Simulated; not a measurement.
# H2Al2Sr, r2SCAN: a self-consistent calculation at fixed positions

Program: an electronic-structure code (development build), plane waves with its own PAW datasets. The cell matches entry 1521079 of the Crystallography Open Database, at 1.007 times its volume per atom.

## Input

Lengths are in Å, energies in eV and positions fractional. Keys for the starting density, mixing and convergence are left out.

```yaml
crystal:
  lattice:
    - [4.53589944, 0.0, 0.0]
    - [-2.26794972, 3.92819938, 0.0]
    - [0.0, 0.0, 4.73245876]
  atoms:
    - { symbol: H, position: [0.3333, 0.6667, 0.0976] }
    - { symbol: H, position: [0.6667, 0.3333, 0.9024] }
    - { symbol: Al, position: [0.3333, 0.6667, 0.4589] }
    - { symbol: Al, position: [0.6667, 0.3333, 0.5411] }
    - { symbol: Sr, position: [0.0, 0.0, 0.0] }
kpoints:
  mp_grid: { grid: [5, 5, 4], shift: [0.0, 0.0, 0.5] }
magnetization:
  spin_polarized: false
scf:
  occupations: { method: fermi_dirac, width: 0.0443 }
  lower_state_search: "off"
hamiltonian:
  pseudopotentials: { kind: paw }
  xc: r2scan
basis:
  ecutwfc: 500
```

## Result

- Free energy: -4669.6645 eV per cell, -933.9329 eV per atom (its zero depends on the PAW datasets)
- Energy extrapolated to zero smearing: -4669.6616 eV per cell
- Valence electrons: 18
- k-points at the start of the run: 30
- Spin: not polarised

Electrons near each atom are the smooth valence density's integral over a sphere (radii in Å: H 0.66, Al 1.40, Sr 1.40). The spheres may overlap, only waves up to 11 Å⁻¹ are summed, and the values aren't ionic charges.

| Atom | Electrons |
|---|---|
| H 1 | 0.68 |
| H 2 | 0.68 |
| Al 3 | 2.19 |
| Al 4 | 2.19 |
| Sr 5 | 8.00 |

Long-wave Fourier components of the smooth valence density, as its integral over the cell times exp(-iG·r), in electrons:

| h k l | d, Å | Re | Im |
|---|---|---|---|
| 0 0 1 | 4.732 | 5.15 | 0.00 |
| 1 -1 0 | 3.928 | 3.99 | 0.00 |
| 0 1 0 | 3.928 | 3.99 | 0.00 |
| 1 0 0 | 3.928 | 3.99 | 0.00 |
| 1 -1 1 | 3.023 | 5.54 | 0.00 |
| 1 -1 -1 | 3.023 | 3.53 | 0.00 |
| 0 1 1 | 3.023 | 5.54 | 0.00 |
| 0 1 -1 | 3.023 | 3.53 | 0.00 |
| 1 0 1 | 3.023 | 3.53 | 0.00 |
| 1 0 -1 | 3.023 | 5.54 | 0.00 |
| 0 0 2 | 2.366 | 3.97 | 0.00 |
| 1 -2 0 | 2.268 | 4.03 | 0.00 |
| 2 -1 0 | 2.268 | 4.03 | 0.00 |
| 1 1 0 | 2.268 | 4.03 | 0.00 |

This state isn't known to be the ground state.
